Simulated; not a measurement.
# KCl, a composed functional: a self-consistent calculation at fixed positions

Program: an electronic-structure code (development build), plane waves with its own PAW datasets. The cell matches entry 9003112 of the Crystallography Open Database, at 1.020 times its volume per atom.

## Input

Lengths are in Å, energies in eV and positions fractional. Keys for the starting density, mixing and convergence are left out.

```yaml
crystal:
  lattice:
    - [0.0, 3.16510788, 3.16510788]
    - [3.16510788, 0.0, 3.16510788]
    - [3.16510788, 3.16510788, 0.0]
  atoms:
    - { symbol: K, position: [0.0, 0.0, 0.0] }
    - { symbol: Cl, position: [0.5, 0.5, 0.5] }
kpoints:
  mp_grid: { grid: [5, 5, 5], shift: [0.0, 0.0, 0.0] }
magnetization:
  spin_polarized: false
scf:
  occupations: { method: fermi_dirac, width: 0.016 }
  lower_state_search: "off"
hamiltonian:
  pseudopotentials: { kind: paw }
  xc:
    exchange: { pbe: { weight: 1.0, kappa: 0.917, mu: 0.209 } }
    correlation: lda
basis:
  ecutwfc: 420
```

## Result

- Free energy: -2657.1269 eV per cell, -1328.5635 eV per atom (its zero depends on the PAW datasets)
- Energy extrapolated to zero smearing: -2657.1269 eV per cell
- Valence electrons: 16
- k-points at the start of the run: 10
- Spin: not polarised

Electrons near each atom are the smooth valence density's integral over a sphere (radii in Å: K 1.40, Cl 1.28). The spheres may overlap, only waves up to 11 Å⁻¹ are summed, and the values aren't ionic charges.

| Atom | Electrons |
|---|---|
| K 1 | 7.83 |
| Cl 2 | 6.26 |

Long-wave Fourier components of the smooth valence density, as its integral over the cell times exp(-iG·r), in electrons:

| h k l | d, Å | Re | Im |
|---|---|---|---|
| 0 1 0 | 3.655 | 1.35 | 0.00 |
| 1 0 0 | 3.655 | 1.35 | 0.00 |
| 0 0 1 | 3.655 | 1.35 | 0.00 |
| 1 1 1 | 3.655 | 1.35 | 0.00 |
| 0 1 1 | 3.165 | 9.19 | 0.00 |
| 1 0 1 | 3.165 | 9.19 | 0.00 |
| 1 1 0 | 3.165 | 9.19 | 0.00 |
| 1 -1 0 | 2.238 | 5.54 | 0.00 |
| 0 1 -1 | 2.238 | 5.54 | 0.00 |
| 1 0 -1 | 2.238 | 5.54 | 0.00 |
| 1 2 1 | 2.238 | 5.54 | 0.00 |
| 2 1 1 | 2.238 | 5.54 | 0.00 |
| 1 1 2 | 2.238 | 5.54 | 0.00 |
| 0 1 2 | 1.909 | 1.56 | 0.00 |

This state isn't known to be the ground state.
